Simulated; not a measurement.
# Cu2Sb2Si7, PBE: a self-consistent calculation at fixed positions

Program: an electronic-structure code (development build), plane waves with its own PAW datasets. The cell is a known structure type with other elements put in, at an estimated volume. It was generated, and needn't be a real material.

## Input

Lengths are in Å, energies in eV and positions fractional. Keys for the starting density, mixing and convergence are left out.

```yaml
crystal:
  lattice:
    - [4.112705, 4.795771, 0.0]
    - [4.112705, -4.795771, 0.0]
    - [1.947705, 0.0, -5.291982]
  atoms:
    - { symbol: Cu, position: [0.314, 0.686, 0.5] }
    - { symbol: Cu, position: [0.686, 0.314, 0.5] }
    - { symbol: Sb, position: [0.204, 0.204, 0.095] }
    - { symbol: Sb, position: [0.796, 0.796, 0.905] }
    - { symbol: Si, position: [0.0, 0.0, 0.0] }
    - { symbol: Si, position: [0.397, 0.397, 0.762] }
    - { symbol: Si, position: [0.603, 0.603, 0.238] }
    - { symbol: Si, position: [0.39, 0.06, 0.303] }
    - { symbol: Si, position: [0.94, 0.61, 0.697] }
    - { symbol: Si, position: [0.61, 0.94, 0.697] }
    - { symbol: Si, position: [0.06, 0.39, 0.303] }
kpoints:
  mp_grid: { grid: [3, 3, 4], shift: [0.0, 0.0, 0.0] }
magnetization:
  spin_polarized: false
scf:
  occupations: { method: fermi_dirac, width: 0.06 }
  lower_state_search: "off"
hamiltonian:
  pseudopotentials: { kind: paw }
  xc: pbe
basis:
  ecutwfc: 420
```

## Result

- Free energy: -30635.2738 eV per cell, -2785.0249 eV per atom (its zero depends on the PAW datasets)
- Energy extrapolated to zero smearing: -30635.2421 eV per cell
- Valence electrons: 96
- k-points at the start of the run: 14
- Spin: not polarised

Electrons near each atom are the smooth valence density's integral over a sphere (radii in Å: Cu 1.40, Sb 1.40, Si 1.40). The spheres may overlap, only waves up to 11 Å⁻¹ are summed, and the values aren't ionic charges.

| Atom | Electrons |
|---|---|
| Cu 1 | 18.96 |
| Cu 2 | 18.96 |
| Sb 3 | 14.87 |
| Sb 4 | 14.87 |
| Si 5 | 4.88 |
| Si 6 | 3.97 |
| Si 7 | 3.97 |
| Si 8 | 3.74 |
| Si 9 | 3.74 |
| Si 10 | 3.74 |
| Si 11 | 3.74 |

Long-wave Fourier components of the smooth valence density, as its integral over the cell times exp(-iG·r), in electrons:

| h k l | d, Å | Re | Im |
|---|---|---|---|
| 0 1 0 | 6.014 | -7.28 | 0.00 |
| 1 0 0 | 6.014 | -7.28 | 0.00 |
| 0 0 1 | 5.292 | -14.6 | 0.00 |
| 1 -1 0 | 4.796 | 2.69 | 0.00 |
| 0 1 1 | 4.640 | 6.36 | 0.00 |
| 1 0 1 | 4.640 | 6.36 | 0.00 |
| 1 1 0 | 3.860 | 10.3 | 0.00 |
| 1 1 1 | 3.807 | -54.3 | 0.00 |
| 1 -1 1 | 3.554 | 41.1 | 0.00 |
| 1 -1 -1 | 3.554 | 41.1 | 0.00 |
| 0 1 -1 | 3.530 | 30.0 | 0.00 |
| 1 0 -1 | 3.530 | 30.0 | 0.00 |
| 0 2 0 | 3.007 | -31.7 | 0.00 |
| 2 0 0 | 3.007 | -31.7 | 0.00 |

This state isn't known to be the ground state.
